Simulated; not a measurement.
# Ba2O6Ti2, r2SCAN +U: a self-consistent calculation at fixed positions

Program: an electronic-structure code (development build), plane waves with its own PAW datasets. The cell matches entry 4124842 of the Crystallography Open Database, at 1.008 times its volume per atom.

## Input

Lengths are in Å, energies in eV and positions fractional. Keys for the starting density, mixing and convergence are left out.

```yaml
crystal:
  lattice:
    - [4.04423565, 4.04423565, 0.0]
    - [4.04423565, -4.04423565, 0.0]
    - [0.0, 0.0, 4.04423565]
  atoms:
    - { symbol: Ba, position: [0.0, 0.0, 0.0] }
    - { symbol: Ba, position: [0.5, 0.5, 0.0] }
    - { symbol: O, position: [0.0, 0.5, 0.0] }
    - { symbol: O, position: [0.5, 0.0, 0.0] }
    - { symbol: O, position: [0.25, 0.75, 0.5] }
    - { symbol: O, position: [0.75, 0.25, 0.5] }
    - { symbol: O, position: [0.25, 0.25, 0.5] }
    - { symbol: O, position: [0.75, 0.75, 0.5] }
    - { symbol: Ti, position: [0.0, 0.5, 0.5] }
    - { symbol: Ti, position: [0.5, 0.0, 0.5] }
kpoints:
  mp_grid: { grid: [3, 3, 5], shift: [0.5, 0.5, 0.0] }
magnetization:
  spin_polarized: false
scf:
  occupations: { method: methfessel_paxton, width: 0.01 }
hamiltonian:
  pseudopotentials: { kind: paw }
  xc: r2scan
  hubbard:
    projectors: all-electron-ortho-atomic
    sites: [{ species: Ti, l: d, u_eff: 1.82 }]
basis:
  ecutwfc: 500
```

## Result

- Free energy: -20364.3865 eV per cell, -2036.4387 eV per atom (its zero depends on the PAW datasets)
- Energy extrapolated to zero smearing: -20364.3865 eV per cell
- Valence electrons: 80
- k-points at the start of the run: 9
- Spin: not polarised

Electrons near each atom are the smooth valence density's integral over a sphere (radii in Å: Ba 1.40, O 0.95, Ti 1.40). The spheres may overlap, only waves up to 11 Å⁻¹ are summed, and the values aren't ionic charges.

| Atom | Electrons |
|---|---|
| Ba 1 | 7.42 |
| Ba 2 | 7.42 |
| O 3 | 5.73 |
| O 4 | 5.73 |
| O 5 | 5.73 |
| O 6 | 5.73 |
| O 7 | 5.73 |
| O 8 | 5.73 |
| Ti 9 | 11.41 |
| Ti 10 | 11.41 |

Eigenvalues of the Hubbard occupation matrices (for one spin):

- Ti 9 3d: 0.18 0.18 0.18 0.28 0.28
- Ti 10 3d: 0.18 0.18 0.18 0.28 0.28

Long-wave Fourier components of the smooth valence density, as its integral over the cell times exp(-iG·r), in electrons:

| h k l | d, Å | Re | Im |
|---|---|---|---|
| 0 0 1 | 4.044 | -17.0 | 0.00 |
| 1 1 0 | 4.044 | -17.0 | 0.00 |
| 1 -1 0 | 4.044 | -17.0 | 0.00 |
| 0 2 0 | 2.860 | 11.0 | 0.00 |
| 1 1 1 | 2.860 | 11.0 | 0.00 |
| 1 1 -1 | 2.860 | 11.0 | 0.00 |
| 1 -1 1 | 2.860 | 11.0 | 0.00 |
| 1 -1 -1 | 2.860 | 11.0 | 0.00 |
| 2 0 0 | 2.860 | 11.0 | 0.00 |
| 0 2 1 | 2.335 | 14.5 | 0.00 |
| 0 2 -1 | 2.335 | 14.5 | 0.00 |
| 2 0 1 | 2.335 | 14.5 | 0.00 |
| 2 0 -1 | 2.335 | 14.5 | 0.00 |
| 0 0 2 | 2.022 | 30.2 | 0.00 |

This state isn't known to be the ground state.
